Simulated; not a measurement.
# Ti4C2S2, PBE: a self-consistent calculation at fixed positions

Program: an electronic-structure code (development build), plane waves with its own PAW datasets. The cell is strained, with displaced atoms. It was generated, and needn't be a real material.

## Input

Lengths are in Å, energies in eV and positions fractional. Keys for the starting density, mixing and convergence are left out.

```yaml
crystal:
  lattice:
    - [1.60387, 2.791086, -0.00787]
    - [-1.614061, 2.796969, -0.003203]
    - [-0.016283, -0.022307, 11.187141]
  atoms:
    - { symbol: Ti, position: [0.318913, 0.386019, 0.098903] }
    - { symbol: Ti, position: [0.644235, 0.64747, 0.622662] }
    - { symbol: Ti, position: [0.325909, 0.365374, 0.41029] }
    - { symbol: Ti, position: [0.744105, 0.708879, 0.914342] }
    - { symbol: C, position: [0.027229, 0.038637, 0.004159] }
    - { symbol: C, position: [0.972605, 0.997455, 0.498987] }
    - { symbol: S, position: [0.653558, 0.631877, 0.237788] }
    - { symbol: S, position: [0.410742, 0.373548, 0.764039] }
kpoints:
  mp_grid: { grid: [6, 6, 2], shift: [0.5, 0.5, 0.5] }
magnetization:
  spin_polarized: false
scf:
  occupations: { method: fermi_dirac }
  lower_state_search: "off"
hamiltonian:
  pseudopotentials: { kind: paw }
  xc: pbe
basis:
  ecutwfc: 420
```

## Result

- Free energy: -12313.0006 eV per cell, -1539.1251 eV per atom (its zero depends on the PAW datasets)
- Energy extrapolated to zero smearing: -12312.9540 eV per cell
- Valence electrons: 68
- k-points at the start of the run: 36
- Spin: not polarised

Electrons near each atom are the smooth valence density's integral over a sphere (radii in Å: Ti 1.40, C 1.06, S 1.32). The spheres may overlap, only waves up to 11 Å⁻¹ are summed, and the values aren't ionic charges.

| Atom | Electrons |
|---|---|
| Ti 1 | 11.60 |
| Ti 2 | 11.28 |
| Ti 3 | 11.26 |
| Ti 4 | 11.54 |
| C 5 | 4.03 |
| C 6 | 3.86 |
| S 7 | 5.61 |
| S 8 | 5.74 |

Long-wave Fourier components of the smooth valence density, as its integral over the cell times exp(-iG·r), in electrons:

| h k l | d, Å | Re | Im |
|---|---|---|---|
| 0 0 1 | 11.187 | 2.20 | 0.93 |
| 0 0 2 | 5.593 | 10.5 | -1.73 |
| 0 0 3 | 3.729 | 2.17 | -2.03 |
| 0 0 4 | 2.797 | -11.4 | 6.29 |
| 1 1 0 | 2.794 | -8.42 | 3.91 |
| 0 1 0 | 2.793 | -14.4 | 2.06 |
| 1 0 0 | 2.784 | -9.37 | 0.62 |
| 1 1 -1 | 2.713 | -12.2 | 2.89 |
| 0 1 1 | 2.710 | -8.38 | 3.31 |
| 0 1 -1 | 2.709 | 9.90 | 0.31 |
| 1 1 1 | 2.708 | 4.39 | 0.46 |
| 1 0 -1 | 2.705 | 13.7 | 1.75 |
| 1 0 1 | 2.699 | -8.01 | 0.91 |
| 1 1 -2 | 2.503 | 3.79 | 6.99 |

This state isn't known to be the ground state.
